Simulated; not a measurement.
# NdBi, PBE: a self-consistent calculation at fixed positions

Program: an electronic-structure code (development build), plane waves with its own PAW datasets. The cell matches entry 9008686 of the Crystallography Open Database, at 1.045 times its volume per atom.

## Input

Lengths are in Å, energies in eV and positions fractional. Keys for the starting density, mixing and convergence are left out.

```yaml
crystal:
  lattice:
    - [0.0, 3.259385, 3.259385]
    - [3.259385, 0.0, 3.259385]
    - [3.259385, 3.259385, 0.0]
  atoms:
    - { symbol: Nd, position: [0.0, 0.0, 0.0] }
    - { symbol: Bi, position: [0.5, 0.5, 0.5] }
kpoints:
  mp_grid: { grid: [5, 5, 5], shift: [0.0, 0.0, 0.0] }
magnetization:
  spin_polarized: false
scf:
  occupations: { method: fermi_dirac }
  lower_state_search: "off"
hamiltonian:
  pseudopotentials: { kind: paw }
  xc: pbe
basis:
  ecutwfc: 420
```

## Result

- Free energy: -19727.6947 eV per cell, -9863.8473 eV per atom (its zero depends on the PAW datasets)
- Energy extrapolated to zero smearing: -19727.3582 eV per cell
- Valence electrons: 29
- k-points at the start of the run: 10
- Spin: not polarised

Electrons near each atom are the smooth valence density's integral over a sphere (radii in Å: Nd 1.40, Bi 1.40). The spheres may overlap, only waves up to 11 Å⁻¹ are summed, and the values aren't ionic charges.

| Atom | Electrons |
|---|---|
| Nd 1 | 11.48 |
| Bi 2 | 13.02 |

Long-wave Fourier components of the smooth valence density, as its integral over the cell times exp(-iG·r), in electrons:

| h k l | d, Å | Re | Im |
|---|---|---|---|
| 0 0 1 | 3.764 | -1.53 | 0.00 |
| 0 1 0 | 3.764 | -1.53 | 0.00 |
| 1 0 0 | 3.764 | -1.53 | 0.00 |
| 1 1 1 | 3.764 | -1.53 | 0.00 |
| 0 1 1 | 3.259 | 15.8 | 0.00 |
| 1 0 1 | 3.259 | 15.8 | 0.00 |
| 1 1 0 | 3.259 | 15.8 | 0.00 |
| 1 2 1 | 2.305 | 9.91 | 0.00 |
| 2 1 1 | 2.305 | 9.91 | 0.00 |
| 0 1 -1 | 2.305 | 9.91 | 0.00 |
| 1 0 -1 | 2.305 | 9.91 | 0.00 |
| 1 1 2 | 2.305 | 9.91 | 0.00 |
| 1 -1 0 | 2.305 | 9.91 | 0.00 |
| 0 1 2 | 1.966 | -1.05 | 0.00 |

This state isn't known to be the ground state.
